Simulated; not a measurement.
# Bi8Rh4, PBE: a self-consistent calculation at fixed positions

Program: an electronic-structure code (development build), plane waves with its own PAW datasets. The cell is a crystal's, with a point defect. It was generated, and needn't be a real material.

## Input

Lengths are in Å, energies in eV and positions fractional. Keys for the starting density, mixing and convergence are left out.

```yaml
crystal:
  lattice:
    - [6.586605, 0.056196, -0.131496]
    - [0.055171, 6.869234, -0.079476]
    - [-3.200347, -0.098378, 6.286224]
  atoms:
    - { symbol: Bi, position: [0.304373, 0.35639, 0.138821] }
    - { symbol: Bi, position: [0.696134, 0.851436, 0.378965] }
    - { symbol: Bi, position: [0.59116, 0.632178, 0.775981] }
    - { symbol: Bi, position: [0.358971, 0.116555, 0.678245] }
    - { symbol: Bi, position: [0.177488, 0.676758, 0.35946] }
    - { symbol: Rh, position: [0.829776, 0.173131, 0.100017] }
    - { symbol: Bi, position: [0.85252, 0.352574, 0.644178] }
    - { symbol: Bi, position: [0.177798, 0.872307, 0.887114] }
    - { symbol: Rh, position: [0.290943, 0.987146, 0.27686] }
    - { symbol: Rh, position: [0.764597, 0.504492, 0.217299] }
    - { symbol: Rh, position: [0.713739, 0.994212, 0.732968] }
    - { symbol: Bi, position: [0.274964, 0.506543, 0.780444] }
kpoints:
  mp_grid: { grid: [3, 3, 3], shift: [0.0, 0.0, 0.0] }
magnetization:
  spin_polarized: false
scf:
  occupations: { method: tetrahedron }
  lower_state_search: "off"
hamiltonian:
  pseudopotentials: { kind: paw }
  xc: pbe
basis:
  ecutwfc: 420
```

## Result

- Free energy: -124772.7191 eV per cell, -10397.7266 eV per atom (its zero depends on the PAW datasets)
- Valence electrons: 188
- k-points at the start of the run: 14
- Spin: not polarised

Electrons near each atom are the smooth valence density's integral over a sphere (radii in Å: Bi 1.40, Rh 1.40). The spheres may overlap, only waves up to 11 Å⁻¹ are summed, and the values aren't ionic charges.

| Atom | Electrons |
|---|---|
| Bi 1 | 12.97 |
| Bi 2 | 12.93 |
| Bi 3 | 13.33 |
| Bi 4 | 13.16 |
| Bi 5 | 13.09 |
| Rh 6 | 16.01 |
| Bi 7 | 12.93 |
| Bi 8 | 13.04 |
| Rh 9 | 16.55 |
| Rh 10 | 16.26 |
| Rh 11 | 16.63 |
| Bi 12 | 13.56 |

Long-wave Fourier components of the smooth valence density, as its integral over the cell times exp(-iG·r), in electrons:

| h k l | d, Å | Re | Im |
|---|---|---|---|
| 0 1 0 | 6.867 | 5.73 | 0.81 |
| 0 0 1 | 6.220 | 2.92 | 2.48 |
| 1 0 -1 | 5.833 | 7.34 | 7.23 |
| 1 0 0 | 5.810 | -8.67 | 0.84 |
| 0 1 -1 | 4.663 | -5.32 | -15.8 |
| 0 1 1 | 4.559 | -3.55 | -8.75 |
| 1 1 -1 | 4.502 | 34.4 | -1.27 |
| 1 1 0 | 4.445 | 3.03 | -8.61 |
| 1 -1 0 | 4.426 | -12.3 | 3.26 |
| 1 -1 -1 | 4.391 | 30.0 | -2.24 |
| 1 0 -2 | 3.517 | -6.14 | 2.66 |
| 1 0 1 | 3.502 | 1.72 | -13.5 |
| 0 2 0 | 3.434 | 25.0 | 1.51 |
| 2 0 -1 | 3.294 | -12.5 | -11.9 |

This state isn't known to be the ground state.
